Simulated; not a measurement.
# Ge2Fe4O7H, LDA: a self-consistent calculation at fixed positions

Program: an electronic-structure code (development build), plane waves with its own PAW datasets. The cell is a crystal's, with a point defect. It was generated, and needn't be a real material.

## Input

Lengths are in Å, energies in eV and positions fractional. Keys for the starting density, mixing and convergence are left out.

```yaml
crystal:
  lattice:
    - [0.075842, 4.319745, 4.181277]
    - [4.229477, 0.044673, 4.212447]
    - [4.259072, 4.380509, 0.015079]
  atoms:
    - { symbol: Ge, position: [0.102248, 0.148668, 0.11618] }
    - { symbol: Ge, position: [0.863358, 0.881064, 0.858507] }
    - { symbol: Fe, position: [0.493041, 0.492608, 0.486968] }
    - { symbol: Fe, position: [0.999414, 0.510496, 0.479489] }
    - { symbol: Fe, position: [0.500684, 0.474906, 0.017481] }
    - { symbol: Fe, position: [0.523856, 0.001176, 0.509123] }
    - { symbol: O, position: [0.214606, 0.277502, 0.238799] }
    - { symbol: O, position: [0.231132, 0.755897, 0.755215] }
    - { symbol: H, position: [0.257467, 0.264677, 0.768326] }
    - { symbol: O, position: [0.751057, 0.235202, 0.779534] }
    - { symbol: O, position: [0.791124, 0.253155, 0.198524] }
    - { symbol: O, position: [0.794894, 0.735366, 0.728377] }
    - { symbol: O, position: [0.254111, 0.738267, 0.248891] }
    - { symbol: O, position: [0.774985, 0.756172, 0.223172] }
kpoints:
  mp_grid: { grid: [4, 4, 4], shift: [0.0, 0.5, 0.5] }
magnetization:
  spin_polarized: false
scf:
  occupations: { method: gaussian, width: 0.0929 }
  lower_state_search: "off"
hamiltonian:
  pseudopotentials: { kind: paw }
  xc: lda
basis:
  ecutwfc: 420
```

## Result

- Free energy: -30001.5921 eV per cell, -2142.9709 eV per atom (its zero depends on the PAW datasets)
- Energy extrapolated to zero smearing: -30001.5199 eV per cell
- Valence electrons: 135
- k-points at the start of the run: 32
- Spin: not polarised

Electrons near each atom are the smooth valence density's integral over a sphere (radii in Å: Ge 1.40, Fe 1.40, O 0.95, H 0.66). The spheres may overlap, only waves up to 11 Å⁻¹ are summed, and the values aren't ionic charges.

| Atom | Electrons |
|---|---|
| Ge 1 | 14.96 |
| Ge 2 | 14.91 |
| Fe 3 | 15.36 |
| Fe 4 | 15.81 |
| Fe 5 | 15.70 |
| Fe 6 | 15.30 |
| O 7 | 5.65 |
| O 8 | 5.61 |
| H 9 | 0.62 |
| O 10 | 5.68 |
| O 11 | 5.94 |
| O 12 | 5.72 |
| O 13 | 5.58 |
| O 14 | 5.63 |

Long-wave Fourier components of the smooth valence density, as its integral over the cell times exp(-iG·r), in electrons:

| h k l | d, Å | Re | Im |
|---|---|---|---|
| 1 1 1 | 4.947 | 10.2 | -0.89 |
| 0 0 1 | 4.923 | -7.89 | -6.67 |
| 0 1 0 | 4.880 | -13.0 | 1.09 |
| 1 0 0 | 4.831 | -5.10 | 7.48 |
| 1 0 1 | 4.327 | -3.84 | -0.20 |
| 0 1 1 | 4.205 | -5.82 | 1.39 |
| 1 1 0 | 4.189 | 3.78 | 7.65 |
| 1 1 2 | 3.054 | -22.1 | 0.60 |
| 0 1 -1 | 3.016 | 22.6 | -12.9 |
| 2 1 1 | 3.004 | -14.9 | 4.31 |
| 1 2 1 | 2.984 | -15.5 | -1.49 |
| 1 -1 0 | 2.979 | 14.3 | 3.53 |
| 1 0 -1 | 2.951 | 23.1 | 1.93 |
| 1 0 2 | 2.612 | -33.3 | -0.98 |

This state isn't known to be the ground state.
